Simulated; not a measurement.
# Pb4Fe3O8Cl, a composed functional: a self-consistent calculation at fixed positions

Program: an electronic-structure code (development build), plane waves with its own PAW datasets. The cell is disordered. It was generated, and needn't be a real material.

## Input

Lengths are in Å, energies in eV and positions fractional. Keys for the starting density, mixing and convergence are left out.

```yaml
crystal:
  lattice:
    - [5.760235, -0.054041, 0.077226]
    - [0.726894, 7.565345, 0.99982]
    - [0.590046, -1.557512, 5.899206]
  atoms:
    - { symbol: Pb, position: [0.766157, 0.552371, 0.430194] }
    - { symbol: Pb, position: [0.909235, 0.535391, 0.92673] }
    - { symbol: Pb, position: [0.393762, 0.845416, 0.351173] }
    - { symbol: Pb, position: [0.260586, 0.494375, 0.503648] }
    - { symbol: Fe, position: [0.294331, 0.180001, 0.161497] }
    - { symbol: Fe, position: [0.051272, 0.047052, 0.746613] }
    - { symbol: Fe, position: [0.603022, 0.174314, 0.498314] }
    - { symbol: O, position: [0.534399, 0.42416, 0.110776] }
    - { symbol: O, position: [0.680053, 0.252301, 0.856041] }
    - { symbol: O, position: [0.303073, 0.288187, 0.80629] }
    - { symbol: O, position: [0.302787, 0.611169, 0.041584] }
    - { symbol: O, position: [0.733449, 0.888022, 0.605149] }
    - { symbol: O, position: [0.884372, 0.933705, 0.226256] }
    - { symbol: O, position: [0.645973, 0.986944, 0.012791] }
    - { symbol: O, position: [0.522011, 0.474993, 0.798367] }
    - { symbol: Cl, position: [0.847629, 0.234041, 0.139348] }
kpoints:
  mp_grid: { grid: [3, 3, 3], shift: [0.5, 0.0, 0.5] }
magnetization:
  spin_polarized: false
scf:
  occupations: { method: fermi_dirac }
  lower_state_search: "off"
hamiltonian:
  pseudopotentials: { kind: paw }
  xc: { exchange: { rpw86: 0.61, slater: 0.39 }, correlation: pbe }
basis:
  ecutwfc: 420
```

## Result

- Free energy: -66126.5439 eV per cell, -4132.9090 eV per atom (its zero depends on the PAW datasets)
- Energy extrapolated to zero smearing: -66126.0393 eV per cell
- Valence electrons: 159
- k-points at the start of the run: 14
- Spin: not polarised

Electrons near each atom are the smooth valence density's integral over a sphere (radii in Å: Pb 1.40, Fe 1.40, O 0.95, Cl 1.28). The spheres may overlap, only waves up to 11 Å⁻¹ are summed, and the values aren't ionic charges.

| Atom | Electrons |
|---|---|
| Pb 1 | 12.02 |
| Pb 2 | 11.88 |
| Pb 3 | 11.87 |
| Pb 4 | 12.03 |
| Fe 5 | 15.00 |
| Fe 6 | 14.81 |
| Fe 7 | 15.02 |
| O 8 | 5.37 |
| O 9 | 5.35 |
| O 10 | 5.35 |
| O 11 | 5.32 |
| O 12 | 5.31 |
| O 13 | 5.24 |
| O 14 | 5.24 |
| O 15 | 5.35 |
| Cl 16 | 6.21 |

Long-wave Fourier components of the smooth valence density, as its integral over the cell times exp(-iG·r), in electrons:

| h k l | d, Å | Re | Im |
|---|---|---|---|
| 0 1 0 | 7.574 | -2.11 | -25.5 |
| 0 0 1 | 6.042 | -3.37 | -3.95 |
| 1 0 0 | 5.696 | -14.1 | 4.07 |
| 0 1 -1 | 5.046 | -9.07 | -6.74 |
| 1 1 0 | 4.792 | 1.28 | 9.51 |
| 0 1 1 | 4.455 | 2.54 | -11.1 |
| 1 0 1 | 4.425 | 4.91 | 10.2 |
| 1 -1 0 | 4.345 | 7.08 | -7.93 |
| 1 0 -1 | 3.911 | 16.3 | -18.9 |
| 1 -1 1 | 3.845 | 6.33 | 7.32 |
| 1 1 1 | 3.797 | -6.67 | 4.76 |
| 0 2 0 | 3.787 | 19.9 | -15.9 |
| 1 1 -1 | 3.713 | 4.42 | -17.9 |
| 0 2 -1 | 3.410 | -3.44 | -16.4 |

This state isn't known to be the ground state.
